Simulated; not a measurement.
# Cu5Rb, a composed functional: a self-consistent calculation at fixed positions

Program: an electronic-structure code (development build), plane waves with its own PAW datasets. The cell is a known structure type with other elements put in, then strained and with its atoms displaced. It was generated, and needn't be a real material.

## Input

Lengths are in Å, energies in eV and positions fractional. Keys for the starting density, mixing and convergence are left out.

```yaml
crystal:
  lattice:
    - [5.341329, -0.074731, 0.037395]
    - [-2.735384, 4.614878, -0.143329]
    - [0.028844, -0.111005, 4.050623]
  atoms:
    - { symbol: Cu, position: [0.335929, 0.664944, 0.007213] }
    - { symbol: Cu, position: [0.660624, 0.329077, 0.001519] }
    - { symbol: Rb, position: [0.002544, 0.008024, 0.995144] }
    - { symbol: Cu, position: [0.49211, 0.007774, 0.495527] }
    - { symbol: Cu, position: [0.494883, 0.485445, 0.494412] }
    - { symbol: Cu, position: [0.002381, 0.505445, 0.516813] }
kpoints:
  mp_grid: { grid: [4, 4, 5], shift: [0.0, 0.5, 0.0] }
magnetization:
  spin_polarized: false
scf:
  occupations: { method: fermi_dirac }
  lower_state_search: "off"
hamiltonian:
  pseudopotentials: { kind: paw }
  xc:
    exchange: { pbe: { weight: 1.0, kappa: 0.949, mu: 0.1769 } }
    correlation: pbe
basis:
  ecutwfc: 420
```

## Result

- Free energy: -36282.6868 eV per cell, -6047.1145 eV per atom (its zero depends on the PAW datasets)
- Energy extrapolated to zero smearing: -36282.6619 eV per cell
- Valence electrons: 104
- k-points at the start of the run: 40
- Spin: not polarised

Electrons near each atom are the smooth valence density's integral over a sphere (radii in Å: Cu 1.40, Rb 1.40). The spheres may overlap, only waves up to 11 Å⁻¹ are summed, and the values aren't ionic charges.

| Atom | Electrons |
|---|---|
| Cu 1 | 18.53 |
| Cu 2 | 18.56 |
| Rb 3 | 7.58 |
| Cu 4 | 18.57 |
| Cu 5 | 18.52 |
| Cu 6 | 18.55 |

Long-wave Fourier components of the smooth valence density, as its integral over the cell times exp(-iG·r), in electrons:

| h k l | d, Å | Re | Im |
|---|---|---|---|
| 1 -1 0 | 4.667 | -26.9 | -2.64 |
| 0 1 0 | 4.571 | -27.1 | -2.40 |
| 1 0 0 | 4.556 | -28.1 | -1.92 |
| 0 0 1 | 4.046 | -10.5 | -0.03 |
| 1 -1 1 | 3.118 | 5.18 | 1.72 |
| 0 1 -1 | 3.115 | 4.10 | 1.99 |
| 1 0 -1 | 3.050 | 4.11 | -1.83 |
| 1 0 1 | 3.002 | 3.11 | 4.19 |
| 1 -1 -1 | 3.000 | 4.15 | 3.95 |
| 0 1 1 | 2.951 | 4.51 | 0.15 |
| 1 -2 0 | 2.679 | 17.6 | 0.34 |
| 2 -1 0 | 2.670 | 17.1 | 2.50 |
| 1 1 0 | 2.616 | 16.9 | 2.93 |
| 2 -2 0 | 2.333 | 26.9 | 1.87 |

This state isn't known to be the ground state.
